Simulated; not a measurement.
# Pb2Hg2Cl2O8, a composed functional: a self-consistent calculation at fixed positions

Program: an electronic-structure code (development build), plane waves with its own PAW datasets. The cell is a known structure type with other elements put in, at an estimated volume. It was generated, and needn't be a real material.

## Input

Lengths are in Å, energies in eV and positions fractional. Keys for the starting density, mixing and convergence are left out.

```yaml
crystal:
  lattice:
    - [5.816273, 0.0, 0.0]
    - [0.0, 9.665356, 0.0]
    - [0.0, 0.0, 4.572738]
  atoms:
    - { symbol: Pb, position: [0.0, 0.13176, 0.24821] }
    - { symbol: Pb, position: [0.5, 0.86824, 0.74821] }
    - { symbol: Hg, position: [0.5, 0.32266, 0.7156] }
    - { symbol: Hg, position: [0.0, 0.67734, 0.2156] }
    - { symbol: Cl, position: [0.5, 0.5359, 0.1625] }
    - { symbol: Cl, position: [0.0, 0.4641, 0.6625] }
    - { symbol: O, position: [0.0, 0.9567, 0.143] }
    - { symbol: O, position: [0.5, 0.0433, 0.643] }
    - { symbol: O, position: [0.2526, 0.2225, 0.139] }
    - { symbol: O, position: [0.2474, 0.7775, 0.639] }
    - { symbol: O, position: [0.7474, 0.2225, 0.139] }
    - { symbol: O, position: [0.7526, 0.7775, 0.639] }
    - { symbol: O, position: [0.0, 0.133, 0.622] }
    - { symbol: O, position: [0.5, 0.867, 0.122] }
kpoints:
  mp_grid: { grid: [3, 2, 4], shift: [0.0, 0.0, 0.0] }
magnetization:
  spin_polarized: false
scf:
  occupations: { method: fermi_dirac }
  lower_state_search: "off"
hamiltonian:
  pseudopotentials: { kind: paw }
  xc:
    exchange: { pbe: { weight: 1.0, kappa: 0.948, mu: 0.2423 } }
    correlation: pbe
basis:
  ecutwfc: 420
```

## Result

- Free energy: -58303.2547 eV per cell, -4164.5182 eV per atom (its zero depends on the PAW datasets)
- Energy extrapolated to zero smearing: -58302.9611 eV per cell
- Valence electrons: 130
- k-points at the start of the run: 12
- Spin: not polarised

Electrons near each atom are the smooth valence density's integral over a sphere (radii in Å: Pb 1.40, Hg 1.40, Cl 1.28, O 0.95). The spheres may overlap, only waves up to 11 Å⁻¹ are summed, and the values aren't ionic charges.

| Atom | Electrons |
|---|---|
| Pb 1 | 14.26 |
| Pb 2 | 14.26 |
| Hg 3 | 18.13 |
| Hg 4 | 18.13 |
| Cl 5 | 6.03 |
| Cl 6 | 6.03 |
| O 7 | 5.63 |
| O 8 | 5.63 |
| O 9 | 5.62 |
| O 10 | 5.62 |
| O 11 | 5.62 |
| O 12 | 5.62 |
| O 13 | 5.71 |
| O 14 | 5.71 |

Long-wave Fourier components of the smooth valence density, as its integral over the cell times exp(-iG·r), in electrons:

| h k l | d, Å | Re | Im |
|---|---|---|---|
| 0 1 0 | 9.665 | 11.2 | 0.00 |
| 1 1 0 | 4.984 | 0.00 | 6.72 |
| 1 -1 0 | 4.984 | 0.00 | -6.72 |
| 0 2 0 | 4.833 | -24.1 | 0.00 |
| 0 1 1 | 4.133 | 6.38 | 0.95 |
| 0 1 -1 | 4.133 | -6.38 | 0.95 |
| 1 2 0 | 3.717 | 0.00 | -41.0 |
| 1 -2 0 | 3.717 | 0.00 | 41.0 |
| 1 0 1 | 3.595 | 0.53 | -37.9 |
| 1 0 -1 | 3.595 | 0.53 | 37.9 |
| 1 1 1 | 3.369 | 2.69 | -8.68 |
| 1 1 -1 | 3.369 | 2.69 | 8.68 |
| 1 -1 1 | 3.369 | 2.69 | -8.68 |
| 1 -1 -1 | 3.369 | 2.69 | 8.68 |

This state isn't known to be the ground state.
